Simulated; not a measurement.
# Cu2F8Na4, r2SCAN: a self-consistent calculation at fixed positions

Program: an electronic-structure code (development build), plane waves with its own PAW datasets. The cell is strained, with displaced atoms. It was generated, and needn't be a real material.

## Input

Lengths are in Å, energies in eV and positions fractional. Keys for the starting density, mixing and convergence are left out.

```yaml
crystal:
  lattice:
    - [3.164125, 0.003127, 0.017524]
    - [0.008969, 9.107914, -0.005809]
    - [-0.206059, -0.003709, 5.48009]
  atoms:
    - { symbol: Cu, position: [0.980647, 0.997834, 0.009425] }
    - { symbol: Cu, position: [0.958895, 0.498998, 0.49586] }
    - { symbol: F, position: [0.587306, 0.457324, 0.300841] }
    - { symbol: F, position: [0.407326, 0.951633, 0.218878] }
    - { symbol: F, position: [0.436158, 0.548848, 0.760855] }
    - { symbol: F, position: [0.555346, 0.056136, 0.76364] }
    - { symbol: Na, position: [0.537108, 0.208173, 0.454281] }
    - { symbol: Na, position: [0.495425, 0.689548, 0.082639] }
    - { symbol: Na, position: [0.449043, 0.823828, 0.565199] }
    - { symbol: Na, position: [0.57169, 0.29559, 0.913708] }
    - { symbol: F, position: [0.047668, 0.187842, 0.162976] }
    - { symbol: F, position: [0.023656, 0.67637, 0.387234] }
    - { symbol: F, position: [0.992075, 0.794534, 0.881753] }
    - { symbol: F, position: [0.016571, 0.308557, 0.640766] }
kpoints:
  mp_grid: { grid: [6, 2, 4], shift: [0.5, 0.5, 0.5] }
magnetization:
  spin_polarized: false
scf:
  occupations: { method: fermi_dirac, width: 0.0172 }
  lower_state_search: "off"
hamiltonian:
  pseudopotentials: { kind: paw }
  xc: r2scan
basis:
  ecutwfc: 500
```

## Result

- Free energy: -25703.7099 eV per cell, -1835.9793 eV per atom (its zero depends on the PAW datasets)
- Energy extrapolated to zero smearing: -25703.6985 eV per cell
- Valence electrons: 130
- k-points at the start of the run: 24
- Spin: not polarised

Electrons near each atom are the smooth valence density's integral over a sphere (radii in Å: Cu 1.40, F 0.96, Na 1.40). The spheres may overlap, only waves up to 11 Å⁻¹ are summed, and the values aren't ionic charges.

| Atom | Electrons |
|---|---|
| Cu 1 | 19.17 |
| Cu 2 | 20.30 |
| F 3 | 6.90 |
| F 4 | 6.78 |
| F 5 | 6.72 |
| F 6 | 6.75 |
| Na 7 | 8.70 |
| Na 8 | 8.60 |
| Na 9 | 8.45 |
| Na 10 | 8.53 |
| F 11 | 6.77 |
| F 12 | 6.83 |
| F 13 | 6.76 |
| F 14 | 6.80 |

Long-wave Fourier components of the smooth valence density, as the integral over the cell of the density times exp(-iG·r), in electrons:

| h k l | d, Å | Re | Im |
|---|---|---|---|
| 0 1 0 | 9.108 | -0.73 | -0.81 |
| 0 0 1 | 5.481 | -1.81 | -0.23 |
| 0 1 -1 | 4.699 | 31.2 | 3.40 |
| 0 1 1 | 4.694 | 35.4 | 2.27 |
| 0 2 0 | 4.554 | 12.1 | -1.10 |
| 0 2 -1 | 3.505 | 5.91 | 0.77 |
| 0 2 1 | 3.501 | -6.13 | -5.04 |
| 1 0 0 | 3.163 | 5.02 | 4.46 |
| 0 3 0 | 3.036 | -0.09 | 5.36 |
| 1 1 0 | 2.989 | 7.03 | -4.47 |
| 1 -1 0 | 2.986 | -8.43 | -5.59 |
| 1 0 -1 | 2.778 | 2.18 | 2.66 |
| 0 0 2 | 2.741 | 21.9 | 1.39 |
| 1 0 1 | 2.702 | -1.20 | -3.14 |

This state isn't known to be the ground state.
